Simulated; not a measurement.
# SbRbBr3, a composed functional: a self-consistent calculation at fixed positions

Program: an electronic-structure code (development build), plane waves with its own PAW datasets. The cell is a known structure type with other elements put in, at an estimated volume. It was generated, and needn't be a real material.

## Input

Lengths are in Å, energies in eV and positions fractional. Keys for the starting density, mixing and convergence are left out.

```yaml
crystal:
  lattice:
    - [5.593488, 0.0, 0.0]
    - [0.0, 5.593488, 0.0]
    - [0.0, 0.0, 5.593488]
  atoms:
    - { symbol: Sb, position: [0.5, 0.5, 0.5] }
    - { symbol: Rb, position: [0.0, 0.0, 0.0] }
    - { symbol: Br, position: [0.0, 0.5, 0.5] }
    - { symbol: Br, position: [0.5, 0.0, 0.5] }
    - { symbol: Br, position: [0.5, 0.5, 0.0] }
kpoints:
  mp_grid: { grid: [3, 3, 3], shift: [0.0, 0.0, 0.0] }
magnetization:
  spin_polarized: false
scf:
  occupations: { method: fermi_dirac, width: 0.0181 }
  lower_state_search: "off"
hamiltonian:
  pseudopotentials: { kind: paw }
  xc:
    exchange: { pbe: { weight: 1.0, kappa: 0.821, mu: 0.1238 } }
    correlation: pbe
basis:
  ecutwfc: 420
```

## Result

- Free energy: -17803.4394 eV per cell, -3560.6879 eV per atom (its zero depends on the PAW datasets)
- Energy extrapolated to zero smearing: -17803.4348 eV per cell
- Valence electrons: 45
- k-points at the start of the run: 4
- Spin: not polarised

Electrons near each atom are the smooth valence density's integral over a sphere (radii in Å: Sb 1.40, Rb 1.40, Br 1.40). The spheres may overlap, only waves up to 11 Å⁻¹ are summed, and the values aren't ionic charges.

| Atom | Electrons |
|---|---|
| Sb 1 | 12.98 |
| Rb 2 | 7.42 |
| Br 3 | 6.07 |
| Br 4 | 6.07 |
| Br 5 | 6.07 |

Long-wave Fourier components of the smooth valence density, as its integral over the cell times exp(-iG·r), in electrons:

| h k l | d, Å | Re | Im |
|---|---|---|---|
| 0 0 1 | 5.593 | -11.1 | 0.00 |
| 0 1 0 | 5.593 | -11.1 | 0.00 |
| 1 0 0 | 5.593 | -11.1 | 0.00 |
| 0 1 1 | 3.955 | 11.9 | 0.00 |
| 0 1 -1 | 3.955 | 11.9 | 0.00 |
| 1 0 1 | 3.955 | 11.9 | 0.00 |
| 1 0 -1 | 3.955 | 11.9 | 0.00 |
| 1 1 0 | 3.955 | 11.9 | 0.00 |
| 1 -1 0 | 3.955 | 11.9 | 0.00 |
| 1 1 1 | 3.229 | 4.93 | 0.00 |
| 1 1 -1 | 3.229 | 4.93 | 0.00 |
| 1 -1 1 | 3.229 | 4.93 | 0.00 |
| 1 -1 -1 | 3.229 | 4.93 | 0.00 |
| 0 0 2 | 2.797 | 19.5 | 0.00 |

This state isn't known to be the ground state.
